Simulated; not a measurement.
# Li3PtPb2, a composed functional: a self-consistent calculation at fixed positions

Program: an electronic-structure code (development build), plane waves with its own PAW datasets. The cell is a known structure type with other elements put in, then strained and with its atoms displaced. It was generated, and needn't be a real material.

## Input

Lengths are in Å, energies in eV and positions fractional. Keys for the starting density, mixing and convergence are left out.

```yaml
crystal:
  lattice:
    - [2.201582, 3.800337, 0.01921]
    - [-2.161804, 3.777371, 0.002269]
    - [0.027075, 0.019818, 6.999668]
  atoms:
    - { symbol: Li, position: [0.393953, 0.292803, 0.64409] }
    - { symbol: Li, position: [0.595844, 0.69442, 0.341417] }
    - { symbol: Li, position: [0.022267, 0.947332, 0.514166] }
    - { symbol: Pt, position: [0.998588, 0.059296, 0.011263] }
    - { symbol: Pb, position: [0.27875, 0.40011, 0.241585] }
    - { symbol: Pb, position: [0.685279, 0.623453, 0.743553] }
kpoints:
  mp_grid: { grid: [5, 5, 3], shift: [0.0, 0.0, 0.0] }
magnetization:
  spin_polarized: false
scf:
  occupations: { method: fermi_dirac }
  lower_state_search: "off"
hamiltonian:
  pseudopotentials: { kind: paw }
  xc: { exchange: rpbe, correlation: lyp }
basis:
  ecutwfc: 420
```

## Result

- Free energy: -36951.4438 eV per cell, -6158.5740 eV per atom (its zero depends on the PAW datasets)
- Energy extrapolated to zero smearing: -36951.4104 eV per cell
- Valence electrons: 55
- k-points at the start of the run: 38
- Spin: not polarised

Electrons near each atom are the smooth valence density's integral over a sphere (radii in Å: Li 1.40, Pt 1.40, Pb 1.40). The spheres may overlap, only waves up to 11 Å⁻¹ are summed, and the values aren't ionic charges.

| Atom | Electrons |
|---|---|
| Li 1 | 2.99 |
| Li 2 | 2.96 |
| Li 3 | 2.74 |
| Pt 4 | 16.76 |
| Pb 5 | 12.14 |
| Pb 6 | 12.14 |

Long-wave Fourier components of the smooth valence density, as its integral over the cell times exp(-iG·r), in electrons:

| h k l | d, Å | Re | Im |
|---|---|---|---|
| 0 0 1 | 6.999 | 10.8 | -1.03 |
| 1 0 0 | 3.798 | 6.38 | -0.89 |
| 1 1 0 | 3.789 | 5.60 | -4.62 |
| 0 1 0 | 3.764 | -1.20 | -3.05 |
| 0 0 2 | 3.500 | -4.27 | -3.87 |
| 1 0 1 | 3.352 | -2.01 | -2.55 |
| 1 1 1 | 3.340 | 21.7 | -4.26 |
| 1 0 -1 | 3.325 | 25.7 | 2.12 |
| 1 1 -1 | 3.324 | -1.97 | -3.77 |
| 0 1 -1 | 3.321 | 17.8 | -5.63 |
| 0 1 1 | 3.310 | 1.83 | -4.97 |
| 1 0 2 | 2.586 | 13.3 | -1.17 |
| 1 1 2 | 2.578 | 18.0 | -3.26 |
| 0 1 -2 | 2.568 | 23.1 | -3.00 |

This state isn't known to be the ground state.
